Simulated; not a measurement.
# CrRbF6, r2SCAN +U: a self-consistent calculation at fixed positions

Program: an electronic-structure code (development build), plane waves with its own PAW datasets. The cell is a crystal's, with a point defect. It was generated, and needn't be a real material.

## Input

Lengths are in Å, energies in eV and positions fractional. Keys for the starting density, mixing and convergence are left out.

```yaml
crystal:
  lattice:
    - [-0.046198, 4.283767, 4.35051]
    - [4.191483, 0.051681, 4.252631]
    - [4.335493, 4.329898, -0.092329]
  atoms:
    - { symbol: Cr, position: [0.989553, 0.993589, 0.984228] }
    - { symbol: Rb, position: [0.23513, 0.283312, 0.245675] }
    - { symbol: F, position: [0.802332, 0.164679, 0.235331] }
    - { symbol: F, position: [0.18757, 0.8316, 0.169213] }
    - { symbol: F, position: [0.207363, 0.833914, 0.795914] }
    - { symbol: F, position: [0.77009, 0.209606, 0.781558] }
    - { symbol: F, position: [0.196459, 0.207963, 0.809345] }
    - { symbol: F, position: [0.810065, 0.730519, 0.215416] }
kpoints:
  mp_grid: { grid: [4, 4, 4], shift: [0.0, 0.5, 0.0] }
magnetization:
  spin_polarized: true
scf:
  occupations: { method: methfessel_paxton, width: 0.0167 }
hamiltonian:
  pseudopotentials: { kind: paw }
  xc: r2scan
  hubbard:
    projectors: all-electron-ortho-atomic
    sites: [{ species: Cr, l: d, u_eff: 6.78 }]
total_charge: -1
basis:
  ecutwfc: 500
```

## Result

- Free energy: -11515.7325 eV per cell, -1439.4666 eV per atom (its zero depends on the PAW datasets)
- Energy extrapolated to zero smearing: -11515.7325 eV per cell
- Valence electrons: 66
- k-points at the start of the run: 32
- Spin: collinear
- Total spin moment of the cell: about 2.0 μB

Electrons near each atom are the smooth valence density's integral over a sphere (radii in Å: Cr 1.40, Rb 1.40, F 0.96). The spheres may overlap, only waves up to 11 Å⁻¹ are summed, and the values aren't ionic charges. The spin moments are the program's own, from other spheres that don't overlap.

| Atom | Electrons | Spin moment, μB |
|---|---|---|
| Cr 1 | 17.01 | 1.40 |
| Rb 2 | 7.48 | 0.00 |
| F 3 | 6.78 | -0.01 |
| F 4 | 6.89 | -0.01 |
| F 5 | 7.01 | 0.01 |
| F 6 | 6.78 | -0.01 |
| F 7 | 6.79 | 0.00 |
| F 8 | 6.76 | 0.01 |

Eigenvalues of the Hubbard occupation matrices (spin up; spin down):

- Cr 1 3d: 0.25 0.30 0.38 0.97 0.97; 0.12 0.13 0.18 0.27 0.31

Long-wave Fourier components of the smooth valence density, as its integral over the cell times exp(-iG·r), in electrons:

| h k l | d, Å | Re | Im |
|---|---|---|---|
| 0 0 1 | 5.079 | 22.3 | -5.32 |
| 1 0 0 | 5.006 | 23.7 | -5.26 |
| 1 1 1 | 4.937 | 21.6 | 8.53 |
| 0 1 0 | 4.857 | 22.2 | -6.30 |
| 1 1 0 | 4.345 | 18.3 | -0.41 |
| 0 1 1 | 4.283 | 20.5 | 5.17 |
| 1 0 1 | 4.280 | 20.0 | -4.76 |
| 1 0 -1 | 3.119 | 5.95 | -1.45 |
| 1 1 2 | 3.063 | 6.30 | 1.79 |
| 2 1 1 | 3.052 | 4.72 | -2.81 |
| 0 1 -1 | 3.046 | 5.63 | -0.93 |
| 1 -1 0 | 2.993 | 7.43 | -2.81 |
| 1 2 1 | 2.985 | 6.88 | -1.07 |
| 1 1 -1 | 2.649 | 5.42 | -5.83 |

This state isn't known to be the ground state.
